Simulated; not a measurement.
# Eu3Li4N6Ge2, a composed functional: a self-consistent calculation at fixed positions

Program: an electronic-structure code (development build), plane waves with its own PAW datasets. The cell is a known structure type with other elements put in, at an estimated volume. It was generated, and needn't be a real material.

## Input

Lengths are in Å, energies in eV and positions fractional. Keys for the starting density, mixing and convergence are left out.

```yaml
crystal:
  lattice:
    - [3.107266, 5.071386, 0.0]
    - [3.107266, -5.071386, 0.0]
    - [0.142625, 0.0, -6.388252]
  atoms:
    - { symbol: Eu, position: [0.0, 0.0, 0.0] }
    - { symbol: Li, position: [0.542, 0.183, 0.8853] }
    - { symbol: Li, position: [0.817, 0.458, 0.1147] }
    - { symbol: Li, position: [0.458, 0.817, 0.1147] }
    - { symbol: Li, position: [0.183, 0.542, 0.8853] }
    - { symbol: Eu, position: [0.1898, 0.8102, 0.5] }
    - { symbol: Eu, position: [0.8102, 0.1898, 0.5] }
    - { symbol: "N", position: [0.5499, 0.8609, 0.8007] }
    - { symbol: "N", position: [0.1391, 0.4501, 0.1993] }
    - { symbol: "N", position: [0.4501, 0.1391, 0.1993] }
    - { symbol: "N", position: [0.8609, 0.5499, 0.8007] }
    - { symbol: "N", position: [0.3009, 0.3009, 0.6303] }
    - { symbol: "N", position: [0.6991, 0.6991, 0.3697] }
    - { symbol: Ge, position: [0.6122, 0.6122, 0.6787] }
    - { symbol: Ge, position: [0.3878, 0.3878, 0.3213] }
kpoints:
  mp_grid: { grid: [4, 4, 3], shift: [0.5, 0.5, 0.5] }
magnetization:
  spin_polarized: false
scf:
  occupations: { method: fermi_dirac, width: 0.0162 }
  lower_state_search: "off"
hamiltonian:
  pseudopotentials: { kind: paw }
  xc: { exchange: { b88: 0.51, rpw86: 0.49 }, correlation: pbe }
basis:
  ecutwfc: 420
```

## Result

- Free energy: -38196.6680 eV per cell, -2546.4445 eV per atom (its zero depends on the PAW datasets)
- Energy extrapolated to zero smearing: -38196.6372 eV per cell
- Valence electrons: 121
- k-points at the start of the run: 16
- Spin: not polarised

Electrons near each atom are the smooth valence density's integral over a sphere (radii in Å: Eu 1.40, Li 1.40, N 1.02, Ge 1.40). The spheres may overlap, only waves up to 11 Å⁻¹ are summed, and the values aren't ionic charges.

| Atom | Electrons |
|---|---|
| Eu 1 | 14.78 |
| Li 2 | 3.30 |
| Li 3 | 3.30 |
| Li 4 | 3.30 |
| Li 5 | 3.30 |
| Eu 6 | 14.81 |
| Eu 7 | 14.81 |
| N 8 | 4.86 |
| N 9 | 4.86 |
| N 10 | 4.86 |
| N 11 | 4.86 |
| N 12 | 4.78 |
| N 13 | 4.78 |
| Ge 14 | 13.99 |
| Ge 15 | 13.99 |

Long-wave Fourier components of the smooth valence density, as its integral over the cell times exp(-iG·r), in electrons:

| h k l | d, Å | Re | Im |
|---|---|---|---|
| 0 0 1 | 6.388 | -18.2 | 0.00 |
| 1 0 0 | 5.298 | -2.91 | 0.00 |
| 0 1 0 | 5.298 | -2.91 | 0.00 |
| 1 -1 0 | 5.071 | 13.6 | 0.00 |
| 0 1 1 | 4.117 | -4.37 | 0.00 |
| 1 0 1 | 4.117 | -4.37 | 0.00 |
| 1 0 -1 | 4.040 | 23.3 | 0.00 |
| 0 1 -1 | 4.040 | 23.3 | 0.00 |
| 1 -1 1 | 3.972 | 7.97 | 0.00 |
| 1 -1 -1 | 3.972 | 7.97 | 0.00 |
| 0 0 2 | 3.194 | 6.81 | 0.00 |
| 1 1 0 | 3.107 | 13.7 | 0.00 |
| 2 -1 0 | 2.970 | -15.9 | 0.00 |
| 1 -2 0 | 2.970 | -15.9 | 0.00 |

A later search on this cell and these settings reached a state 4.8 meV per atom lower, so the state above isn't the ground state.
